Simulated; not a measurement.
# Zr3B2O6, a composed functional: a self-consistent calculation at fixed positions

Program: an electronic-structure code (development build), plane waves with its own PAW datasets. The cell is a known structure type with other elements put in, then strained and with its atoms displaced. It was generated, and needn't be a real material.

## Input

Lengths are in Å, energies in eV and positions fractional. Keys for the starting density, mixing and convergence are left out.

```yaml
crystal:
  lattice:
    - [2.448972, 4.134668, -0.025146]
    - [-2.368191, 4.088029, -0.04017]
    - [-0.010322, -2.78258, 5.520599]
  atoms:
    - { symbol: Zr, position: [0.006886, 0.000294, 0.016484] }
    - { symbol: Zr, position: [0.205638, 0.211496, 0.639974] }
    - { symbol: Zr, position: [0.789422, 0.793737, 0.362268] }
    - { symbol: B, position: [0.399371, 0.402882, 0.205793] }
    - { symbol: B, position: [0.589435, 0.586365, 0.776989] }
    - { symbol: O, position: [0.244508, 0.255319, 0.215509] }
    - { symbol: O, position: [0.703447, 0.257957, 0.214539] }
    - { symbol: O, position: [0.257822, 0.705224, 0.213992] }
    - { symbol: O, position: [0.278384, 0.75044, 0.780566] }
    - { symbol: O, position: [0.732063, 0.753391, 0.783798] }
    - { symbol: O, position: [0.749716, 0.289611, 0.789549] }
kpoints:
  mp_grid: { grid: [5, 5, 4], shift: [0.0, 0.5, 0.0] }
magnetization:
  spin_polarized: false
scf:
  occupations: { method: cold, width: 0.1115 }
  lower_state_search: "off"
hamiltonian:
  pseudopotentials: { kind: paw }
  xc:
    exchange: { pbe: { weight: 1.0, kappa: 0.966, mu: 0.1281 } }
    correlation: lyp
basis:
  ecutwfc: 420
```

## Result

- Free energy: -16040.8540 eV per cell, -1458.2595 eV per atom (its zero depends on the PAW datasets)
- Energy extrapolated to zero smearing: -16040.8548 eV per cell
- Valence electrons: 78
- k-points at the start of the run: 51
- Spin: not polarised

Electrons near each atom are the smooth valence density's integral over a sphere (radii in Å: Zr 1.40, B 1.15, O 0.95). The spheres may overlap, only waves up to 11 Å⁻¹ are summed, and the values aren't ionic charges.

| Atom | Electrons |
|---|---|
| Zr 1 | 11.92 |
| Zr 2 | 10.15 |
| Zr 3 | 10.15 |
| B 4 | 7.17 |
| B 5 | 6.97 |
| O 6 | 6.15 |
| O 7 | 6.12 |
| O 8 | 6.17 |
| O 9 | 6.05 |
| O 10 | 6.10 |
| O 11 | 6.11 |

Long-wave Fourier components of the smooth valence density, as its integral over the cell times exp(-iG·r), in electrons:

| h k l | d, Å | Re | Im |
|---|---|---|---|
| 0 0 1 | 5.498 | 5.37 | -0.78 |
| 1 0 0 | 4.060 | 6.02 | -0.53 |
| 1 1 -1 | 4.003 | 4.99 | 0.34 |
| 0 1 0 | 3.985 | 5.89 | -0.22 |
| 1 0 -1 | 3.740 | 4.25 | 0.26 |
| 0 1 -1 | 3.706 | 4.32 | -0.11 |
| 1 1 0 | 3.656 | 5.10 | -0.46 |
| 1 0 1 | 2.936 | 1.17 | -0.76 |
| 1 1 -2 | 2.934 | 1.92 | 1.33 |
| 0 1 1 | 2.896 | 0.98 | -0.58 |
| 0 0 2 | 2.749 | -21.3 | -1.36 |
| 1 0 -2 | 2.595 | 22.1 | 1.13 |
| 0 1 -2 | 2.592 | 21.1 | 0.48 |
| 1 1 1 | 2.553 | 21.5 | -0.55 |

This state isn't known to be the ground state.
